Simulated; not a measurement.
# SiY, PBEsol: a self-consistent calculation at fixed positions

Program: an electronic-structure code (development build), plane waves with its own PAW datasets. The cell is a known structure type with other elements put in, then strained and with its atoms displaced. It was generated, and needn't be a real material.

## Input

Lengths are in Å, energies in eV and positions fractional. Keys for the starting density, mixing and convergence are left out.

```yaml
crystal:
  lattice:
    - [0.087207, 2.770788, 2.702715]
    - [2.804111, 0.042061, 2.747861]
    - [2.90105, 2.912873, -0.054878]
  atoms:
    - { symbol: Si, position: [0.931426, 0.011879, 0.044192] }
    - { symbol: "Y", position: [0.539455, 0.544521, 0.492755] }
kpoints:
  mp_grid: { grid: [6, 6, 5], shift: [0.5, 0.0, 0.0] }
magnetization:
  spin_polarized: false
scf:
  occupations: { method: fermi_dirac }
  lower_state_search: "off"
hamiltonian:
  pseudopotentials: { kind: paw }
  xc: pbesol
basis:
  ecutwfc: 420
```

## Result

- Free energy: -4416.7451 eV per cell, -2208.3726 eV per atom (its zero depends on the PAW datasets)
- Energy extrapolated to zero smearing: -4416.7185 eV per cell
- Valence electrons: 15
- k-points at the start of the run: 90
- Spin: not polarised

Electrons near each atom are the smooth valence density's integral over a sphere (radii in Å: Si 1.40, Y 1.40). The spheres may overlap, only waves up to 11 Å⁻¹ are summed, and the values aren't ionic charges.

| Atom | Electrons |
|---|---|
| Si 1 | 3.46 |
| Y 2 | 9.15 |

Long-wave Fourier components of the smooth valence density, as its integral over the cell times exp(-iG·r), in electrons:

| h k l | d, Å | Re | Im |
|---|---|---|---|
| 0 0 1 | 3.337 | -4.53 | -0.68 |
| 1 1 1 | 3.251 | -3.75 | 2.80 |
| 0 1 0 | 3.189 | -4.12 | 1.48 |
| 1 0 0 | 3.121 | -4.23 | 1.91 |
| 1 0 1 | 2.815 | 5.64 | -0.82 |
| 0 1 1 | 2.804 | 5.52 | -1.43 |
| 1 1 0 | 2.751 | 4.78 | -1.97 |
| 1 1 2 | 2.055 | 2.77 | -1.28 |
| 0 1 -1 | 2.004 | 2.68 | -0.88 |
| 1 0 -1 | 1.966 | 2.60 | -0.77 |
| 1 2 1 | 1.962 | 1.96 | -1.85 |
| 2 1 1 | 1.933 | 1.96 | -1.74 |
| 1 -1 0 | 1.925 | 2.65 | 0.08 |
| 1 0 2 | 1.742 | -2.24 | 0.33 |

This state isn't known to be the ground state.
